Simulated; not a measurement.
# Cu2P2Na4, PBE: a self-consistent calculation at fixed positions

Program: an electronic-structure code (development build), plane waves with its own PAW datasets. The cell is a slab in vacuum. It was generated, and needn't be a real material.

## Input

Lengths are in Å, energies in eV and positions fractional. Keys for the starting density, mixing and convergence are left out.

```yaml
crystal:
  lattice:
    - [5.492364, 0.0, 0.0]
    - [1.112405, 5.567281, 0.0]
    - [0.0, 0.0, 22.03836291]
  atoms:
    - { symbol: Cu, position: [0.471323, 0.446582, 0.41062875] }
    - { symbol: Cu, position: [0.404532, 0.521612, 0.51169611] }
    - { symbol: P, position: [0.191315, 0.801269, 0.58634852] }
    - { symbol: P, position: [0.756858, 0.334927, 0.4622686] }
    - { symbol: Na, position: [0.660165, 0.986362, 0.58937125] }
    - { symbol: Na, position: [0.29085, 0.045881, 0.47353742] }
    - { symbol: Na, position: [0.012784, 0.69187, 0.45425307] }
    - { symbol: Na, position: [0.027665, 0.382611, 0.58619389] }
kpoints:
  mp_grid: { grid: [4, 3, 1], shift: [0.0, 0.0, 0.0] }
magnetization:
  spin_polarized: false
scf:
  occupations: { method: fermi_dirac }
hamiltonian:
  pseudopotentials: { kind: paw }
  xc: pbe
basis:
  ecutwfc: 420
efield:
  axis: 3
  dipole_correction: true
```

## Result

- Free energy: -20706.1090 eV per cell, -2588.2636 eV per atom (its zero depends on the PAW datasets)
- Energy extrapolated to zero smearing: -20706.0898 eV per cell
- Valence electrons: 84
- k-points at the start of the run: 7
- Spin: not polarised

Electrons near each atom are the smooth valence density's integral over a sphere (radii in Å: Cu 1.40, P 1.39, Na 1.40). The spheres may overlap, only waves up to 11 Å⁻¹ are summed, and the values aren't ionic charges.

| Atom | Electrons |
|---|---|
| Cu 1 | 18.75 |
| Cu 2 | 18.63 |
| P 3 | 4.28 |
| P 4 | 4.87 |
| Na 5 | 8.22 |
| Na 6 | 8.28 |
| Na 7 | 8.39 |
| Na 8 | 8.27 |

Long-wave Fourier components of the smooth valence density, as its integral over the cell times exp(-iG·r), in electrons:

| h k l | d, Å | Re | Im |
|---|---|---|---|
| 0 0 1 | 22.038 | -76.4 | -1.93 |
| 0 0 2 | 11.019 | 56.2 | 4.01 |
| 0 0 3 | 7.346 | -30.1 | -6.08 |
| 0 1 0 | 5.567 | -27.6 | -2.35 |
| 0 0 4 | 5.510 | 6.11 | 7.73 |
| 0 1 1 | 5.398 | 23.4 | 10.8 |
| 0 1 -1 | 5.398 | 27.4 | -7.67 |
| 1 0 0 | 5.386 | -20.3 | -15.7 |
| 1 0 1 | 5.232 | 16.3 | 23.9 |
| 1 0 -1 | 5.232 | 20.8 | 6.86 |
| 0 1 2 | 4.969 | -16.5 | -14.3 |
| 0 1 -2 | 4.969 | -22.3 | 15.4 |
| 1 0 2 | 4.839 | -10.0 | -28.1 |
| 1 0 -2 | 4.839 | -17.9 | -1.07 |

This state isn't known to be the ground state.
